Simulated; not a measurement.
# Mg2Ru2Sm2, r2SCAN +U: a self-consistent calculation at fixed positions

Program: an electronic-structure code (development build), plane waves with its own PAW datasets. The cell is a known structure type with other elements put in, then strained and with its atoms displaced. It was generated, and needn't be a real material.

## Input

Lengths are in Å, energies in eV and positions fractional. Keys for the starting density, mixing and convergence are left out.

```yaml
crystal:
  lattice:
    - [4.235451, -0.001114, -0.00435]
    - [-0.001114, 4.174594, -0.05522]
    - [-0.006953, -0.088263, 6.766327]
  atoms:
    - { symbol: Mg, position: [0.211142, 0.249876, 0.170958] }
    - { symbol: Mg, position: [0.778887, 0.754018, 0.849842] }
    - { symbol: Ru, position: [0.727091, 0.249831, 0.998114] }
    - { symbol: Ru, position: [0.22426, 0.784864, 0.023521] }
    - { symbol: Sm, position: [0.261108, 0.250916, 0.661308] }
    - { symbol: Sm, position: [0.754776, 0.771948, 0.328916] }
kpoints:
  mp_grid: { grid: [4, 4, 3], shift: [0.0, 0.5, 0.0] }
magnetization:
  spin_polarized: true
scf:
  occupations: { method: fermi_dirac }
hamiltonian:
  pseudopotentials: { kind: paw }
  xc: r2scan
  hubbard:
    projectors: all-electron-ortho-atomic
    sites: [{ species: Sm, l: f, u_eff: 4.93 }]
basis:
  ecutwfc: 500
```

## Result

- Free energy: -32146.2519 eV per cell, -5357.7087 eV per atom (its zero depends on the PAW datasets)
- Energy extrapolated to zero smearing: -32146.1750 eV per cell
- Valence electrons: 84
- k-points at the start of the run: 24
- Spin: collinear
- Total spin moment of the cell: about 12.4 μB

Electrons near each atom are the smooth valence density's integral over a sphere (radii in Å: Mg 1.40, Ru 1.40, Sm 1.40). The spheres may overlap, only waves up to 11 Å⁻¹ are summed, and the values aren't ionic charges. The spin moments are the program's own, from other spheres that don't overlap.

| Atom | Electrons | Spin moment, μB |
|---|---|---|
| Mg 1 | 10.04 | 0.00 |
| Mg 2 | 9.99 | 0.00 |
| Ru 3 | 15.46 | -0.32 |
| Ru 4 | 15.53 | -0.30 |
| Sm 5 | 13.91 | 5.98 |
| Sm 6 | 13.98 | 5.89 |

Long-wave Fourier components of the smooth valence density, as its integral over the cell times exp(-iG·r), in electrons:

| h k l | d, Å | Re | Im |
|---|---|---|---|
| 0 0 1 | 6.765 | 24.7 | -3.05 |
| 1 0 0 | 4.235 | 3.26 | 0.17 |
| 0 1 0 | 4.173 | 4.41 | -0.39 |
| 0 1 -1 | 3.594 | -4.58 | 2.56 |
| 1 0 -1 | 3.593 | -1.13 | 3.24 |
| 1 0 1 | 3.587 | 5.41 | -0.11 |
| 0 1 1 | 3.511 | 8.19 | -0.45 |
| 0 0 2 | 3.382 | 4.85 | -2.63 |
| 1 -1 0 | 2.974 | 12.8 | -4.00 |
| 1 1 0 | 2.972 | -12.0 | 2.69 |
| 1 1 -1 | 2.741 | 20.6 | 0.51 |
| 1 -1 1 | 2.740 | -14.9 | -4.02 |
| 1 -1 -1 | 2.705 | -20.6 | -5.02 |
| 1 1 1 | 2.701 | 16.1 | -0.74 |

This state isn't known to be the ground state. An open f shell has many self-consistent states, and a run often ends in a higher one.
